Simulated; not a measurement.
# Sb4S4As2, PBEsol with spin-orbit coupling: a self-consistent calculation at fixed positions

Program: an electronic-structure code (development build), plane waves with its own PAW datasets. The cell is a crystal's, with a point defect. It was generated, and needn't be a real material.

## Input

Lengths are in Å, energies in eV and positions fractional. Keys for the starting density, mixing and convergence are left out.

```yaml
crystal:
  lattice:
    - [0.031697, 3.987317, 0.001827]
    - [5.425514, -1.950624, 0.015134]
    - [-0.065621, 1.988068, -11.363085]
  atoms:
    - { symbol: Sb, position: [0.960157, 0.749125, 0.834057] }
    - { symbol: Sb, position: [0.072852, 0.258061, 0.170618] }
    - { symbol: S, position: [0.816876, 0.245347, 0.602794] }
    - { symbol: Sb, position: [0.197655, 0.768575, 0.397453] }
    - { symbol: As, position: [0.376977, 0.76872, 0.98161] }
    - { symbol: As, position: [0.633827, 0.229101, 0.013357] }
    - { symbol: S, position: [0.214216, 0.18619, 0.76834] }
    - { symbol: Sb, position: [0.787557, 0.802835, 0.235435] }
    - { symbol: S, position: [0.577583, 0.784257, 0.589429] }
    - { symbol: S, position: [0.391998, 0.204151, 0.414599] }
kpoints:
  mp_grid: { grid: [5, 4, 2], shift: [0.0, 0.0, 0.0] }
magnetization:
  noncollinear: true
  spin_orbit: true
scf:
  occupations: { method: gaussian, width: 0.0548 }
hamiltonian:
  pseudopotentials: { kind: paw_fr }
  xc: pbesol
basis:
  ecutwfc: 420
```

## Result

- Free energy: -38804.3100 eV per cell, -3880.4310 eV per atom (its zero depends on the PAW datasets)
- Energy extrapolated to zero smearing: -38804.3075 eV per cell
- Valence electrons: 114
- k-points at the start of the run: 22
- Spin: spinor wavefunctions, with every site's spin moment under 0.01 μB

Electrons near each atom are the smooth valence density's integral over a sphere (radii in Å: Sb 1.40, S 1.32, As 1.40). The spheres may overlap, only waves up to 11 Å⁻¹ are summed, and the values aren't ionic charges.

| Atom | Electrons |
|---|---|
| Sb 1 | 13.07 |
| Sb 2 | 13.16 |
| S 3 | 4.79 |
| Sb 4 | 13.16 |
| As 5 | 14.02 |
| As 6 | 13.93 |
| S 7 | 5.05 |
| Sb 8 | 13.26 |
| S 9 | 5.00 |
| S 10 | 5.13 |

Long-wave Fourier components of the smooth valence density, as its integral over the cell times exp(-iG·r), in electrons:

| h k l | d, Å | Re | Im |
|---|---|---|---|
| 0 0 1 | 11.364 | 19.2 | -13.5 |
| 0 0 2 | 5.682 | 4.85 | 7.39 |
| 0 1 0 | 5.441 | 12.2 | 15.2 |
| 0 1 -1 | 4.927 | 2.96 | -2.63 |
| 0 1 1 | 4.888 | -2.48 | -7.73 |
| 0 1 -2 | 3.950 | 26.9 | -5.86 |
| 0 1 2 | 3.910 | -27.6 | -2.98 |
| 0 0 3 | 3.788 | 2.35 | 2.12 |
| 1 0 0 | 3.715 | 5.77 | -2.03 |
| 1 0 1 | 3.710 | -5.61 | 3.12 |
| 1 -1 1 | 3.677 | 4.66 | -2.34 |
| 1 -1 0 | 3.674 | -7.94 | -2.24 |
| 1 0 -1 | 3.376 | -4.03 | 8.57 |
| 1 0 2 | 3.364 | -13.8 | -4.57 |

This state isn't known to be the ground state.
